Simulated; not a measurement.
# Co3Mg2, PBE: a self-consistent calculation at fixed positions

Program: an electronic-structure code (development build), plane waves with its own PAW datasets. The cell is a crystal's, with a point defect. It was generated, and needn't be a real material.

## Input

Lengths are in Å, energies in eV and positions fractional. Keys for the starting density, mixing and convergence are left out.

```yaml
crystal:
  lattice:
    - [-0.033966, 3.334641, 3.392124]
    - [3.245537, 0.016181, 3.341976]
    - [3.296388, 3.335345, -0.03467]
  atoms:
    - { symbol: Co, position: [0.150993, 0.635127, 0.595474] }
    - { symbol: Co, position: [0.622235, 0.617743, 0.146121] }
    - { symbol: Co, position: [0.642701, 0.101291, 0.661053] }
    - { symbol: Mg, position: [0.998638, 0.991193, 0.999927] }
    - { symbol: Mg, position: [0.283363, 0.228101, 0.232683] }
kpoints:
  mp_grid: { grid: [5, 5, 5], shift: [0.5, 0.0, 0.0] }
magnetization:
  spin_polarized: false
scf:
  occupations: { method: fermi_dirac }
  lower_state_search: "off"
hamiltonian:
  pseudopotentials: { kind: paw }
  xc: pbe
basis:
  ecutwfc: 420
```

## Result

- Free energy: -19224.2053 eV per cell, -3844.8411 eV per atom (its zero depends on the PAW datasets)
- Energy extrapolated to zero smearing: -19224.0524 eV per cell
- Valence electrons: 71
- k-points at the start of the run: 63
- Spin: not polarised

Electrons near each atom are the smooth valence density's integral over a sphere (radii in Å: Co 1.39, Mg 1.40). The spheres may overlap, only waves up to 11 Å⁻¹ are summed, and the values aren't ionic charges.

| Atom | Electrons |
|---|---|
| Co 1 | 16.86 |
| Co 2 | 16.84 |
| Co 3 | 16.81 |
| Mg 4 | 9.17 |
| Mg 5 | 9.20 |

Long-wave Fourier components of the smooth valence density, as its integral over the cell times exp(-iG·r), in electrons:

| h k l | d, Å | Re | Im |
|---|---|---|---|
| 0 0 1 | 3.881 | -1.77 | 0.86 |
| 1 0 0 | 3.879 | -4.48 | 1.69 |
| 1 1 1 | 3.828 | -24.9 | -18.1 |
| 0 1 0 | 3.803 | 0.60 | 4.30 |
| 1 1 0 | 3.384 | 3.35 | 14.0 |
| 1 0 1 | 3.327 | -3.17 | 14.7 |
| 0 1 1 | 3.287 | 4.01 | 11.7 |
| 1 0 -1 | 2.388 | 2.15 | 1.43 |
| 2 1 1 | 2.378 | 23.1 | -2.16 |
| 0 1 -1 | 2.367 | 2.37 | -8.13 |
| 1 1 2 | 2.344 | 22.3 | 0.71 |
| 1 -1 0 | 2.332 | 1.83 | 1.16 |
| 1 2 1 | 2.328 | 22.9 | 0.88 |
| 2 1 0 | 2.048 | 15.4 | 10.8 |

This state isn't known to be the ground state.
